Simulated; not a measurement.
# Pd3B2Nd, r2SCAN: a self-consistent calculation at fixed positions

Program: an electronic-structure code (development build), plane waves with its own PAW datasets. The cell is a known structure type with other elements put in, at an estimated volume. It was generated, and needn't be a real material.

## Input

Lengths are in Å, energies in eV and positions fractional. Keys for the starting density, mixing and convergence are left out.

```yaml
crystal:
  lattice:
    - [2.663383, 4.613109, 0.0]
    - [-2.663383, 4.613109, 0.0]
    - [0.0, 0.0, 3.197533]
  atoms:
    - { symbol: Pd, position: [0.5, 0.5, 0.5] }
    - { symbol: Pd, position: [0.5, 0.0, 0.5] }
    - { symbol: Pd, position: [0.0, 0.5, 0.5] }
    - { symbol: B, position: [0.3333, 0.3334, 0.0] }
    - { symbol: B, position: [0.6666, 0.6667, 0.0] }
    - { symbol: Nd, position: [0.0, 0.0, 0.0] }
kpoints:
  mp_grid: { grid: [4, 4, 6], shift: [0.0, 0.0, 0.0] }
magnetization:
  spin_polarized: false
scf:
  occupations: { method: fermi_dirac, width: 0.0423 }
  lower_state_search: standard
hamiltonian:
  pseudopotentials: { kind: paw }
  xc: r2scan
basis:
  ecutwfc: 500
```

## Result

- Free energy: -28614.5421 eV per cell, -4769.0903 eV per atom (its zero depends on the PAW datasets)
- Energy extrapolated to zero smearing: -28614.4808 eV per cell
- Valence electrons: 74
- k-points at the start of the run: 52 (the crystal's symmetry wasn't imposed)
- Spin: not polarised

Electrons near each atom are the smooth valence density's integral over a sphere (radii in Å: Pd 1.40, B 1.15, Nd 1.40). The spheres may overlap, only waves up to 11 Å⁻¹ are summed, and the values aren't ionic charges.

| Atom | Electrons |
|---|---|
| Pd 1 | 17.82 |
| Pd 2 | 17.82 |
| Pd 3 | 17.82 |
| B 4 | 2.93 |
| B 5 | 2.93 |
| Nd 6 | 11.66 |

Long-wave Fourier components of the smooth valence density, as its integral over the cell times exp(-iG·r), in electrons:

| h k l | d, Å | Re | Im |
|---|---|---|---|
| 0 1 0 | 4.613 | -7.15 | 0.00 |
| 1 0 0 | 4.613 | -7.15 | 0.00 |
| 1 1 0 | 4.613 | -7.15 | 0.00 |
| 0 0 1 | 3.197 | -26.5 | 0.00 |
| 1 -1 0 | 2.663 | -2.89 | 0.00 |
| 1 2 0 | 2.663 | -2.89 | 0.00 |
| 2 1 0 | 2.663 | -2.89 | 0.00 |
| 0 1 1 | 2.628 | 14.7 | 0.00 |
| 0 1 -1 | 2.628 | 14.7 | 0.00 |
| 1 0 1 | 2.628 | 14.7 | 0.00 |
| 1 0 -1 | 2.628 | 14.7 | 0.00 |
| 1 1 1 | 2.628 | 14.7 | 0.00 |
| 1 1 -1 | 2.628 | 14.7 | 0.00 |
| 0 2 0 | 2.307 | 30.4 | 0.00 |

This state isn't known to be the ground state.
